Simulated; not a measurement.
# Sr4Pd4Lu2, r2SCAN: a self-consistent calculation at fixed positions

Program: an electronic-structure code (development build), plane waves with its own PAW datasets. The cell is a slab in vacuum. It was generated, and needn't be a real material.

## Input

Lengths are in Å, energies in eV and positions fractional. Keys for the starting density, mixing and convergence are left out.

```yaml
crystal:
  lattice:
    - [8.767548, 0.0, 0.0]
    - [1.352515, -6.00489, 0.0]
    - [0.0, 0.0, 21.27167967]
  atoms:
    - { symbol: Sr, position: [0.190011, 0.56227, 0.48799154] }
    - { symbol: Sr, position: [0.064822, 0.094253, 0.59681979] }
    - { symbol: Sr, position: [0.714427, 0.484948, 0.52128956] }
    - { symbol: Sr, position: [0.480533, 0.012543, 0.45935501] }
    - { symbol: Pd, position: [0.401703, 0.727437, 0.60040767] }
    - { symbol: Pd, position: [0.867822, 0.947093, 0.48828162] }
    - { symbol: Pd, position: [0.746562, 0.193851, 0.39959233] }
    - { symbol: Pd, position: [0.41997, 0.242893, 0.59568713] }
    - { symbol: Lu, position: [0.052232, 0.102547, 0.42084301] }
    - { symbol: Lu, position: [0.68235, 0.922493, 0.59863579] }
kpoints:
  mp_grid: { grid: [2, 3, 1], shift: [0.5, 0.5, 0.0] }
magnetization:
  spin_polarized: false
scf:
  occupations: { method: fermi_dirac }
  lower_state_search: "off"
hamiltonian:
  pseudopotentials: { kind: paw }
  xc: r2scan
efield:
  axis: 3
  dipole_correction: true
basis:
  ecutwfc: 500
```

## Result

- Free energy: -71647.5907 eV per cell, -7164.7591 eV per atom (its zero depends on the PAW datasets)
- Energy extrapolated to zero smearing: -71647.4568 eV per cell
- Valence electrons: 162
- k-points at the start of the run: 3
- Spin: not polarised

Electrons near each atom are the smooth valence density's integral over a sphere (radii in Å: Sr 1.40, Pd 1.40, Lu 1.40). The spheres may overlap, only waves up to 11 Å⁻¹ are summed, and the values aren't ionic charges.

| Atom | Electrons |
|---|---|
| Sr 1 | 8.00 |
| Sr 2 | 7.98 |
| Sr 3 | 8.04 |
| Sr 4 | 8.01 |
| Pd 5 | 17.12 |
| Pd 6 | 17.44 |
| Pd 7 | 17.30 |
| Pd 8 | 17.17 |
| Lu 9 | 22.88 |
| Lu 10 | 22.81 |

Long-wave Fourier components of the smooth valence density, as its integral over the cell times exp(-iG·r), in electrons:

| h k l | d, Å | Re | Im |
|---|---|---|---|
| 0 0 1 | 21.272 | -140 | 15.0 |
| 0 0 2 | 10.636 | 84.2 | -21.5 |
| 1 0 0 | 8.553 | -4.74 | 21.3 |
| 1 0 1 | 7.936 | 6.73 | -45.9 |
| 1 0 -1 | 7.936 | -4.16 | 8.48 |
| 0 0 3 | 7.091 | -17.3 | 15.5 |
| 1 0 2 | 6.665 | -0.52 | 56.7 |
| 1 0 -2 | 6.665 | 14.9 | -32.3 |
| 0 1 0 | 6.005 | 55.7 | -15.6 |
| 0 1 1 | 5.779 | -66.0 | 11.2 |
| 0 1 -1 | 5.779 | -29.2 | 13.5 |
| 1 1 0 | 5.518 | 17.7 | 11.5 |
| 1 0 3 | 5.459 | -10.8 | -51.1 |
| 1 0 -3 | 5.459 | -21.7 | 41.5 |

This state isn't known to be the ground state.
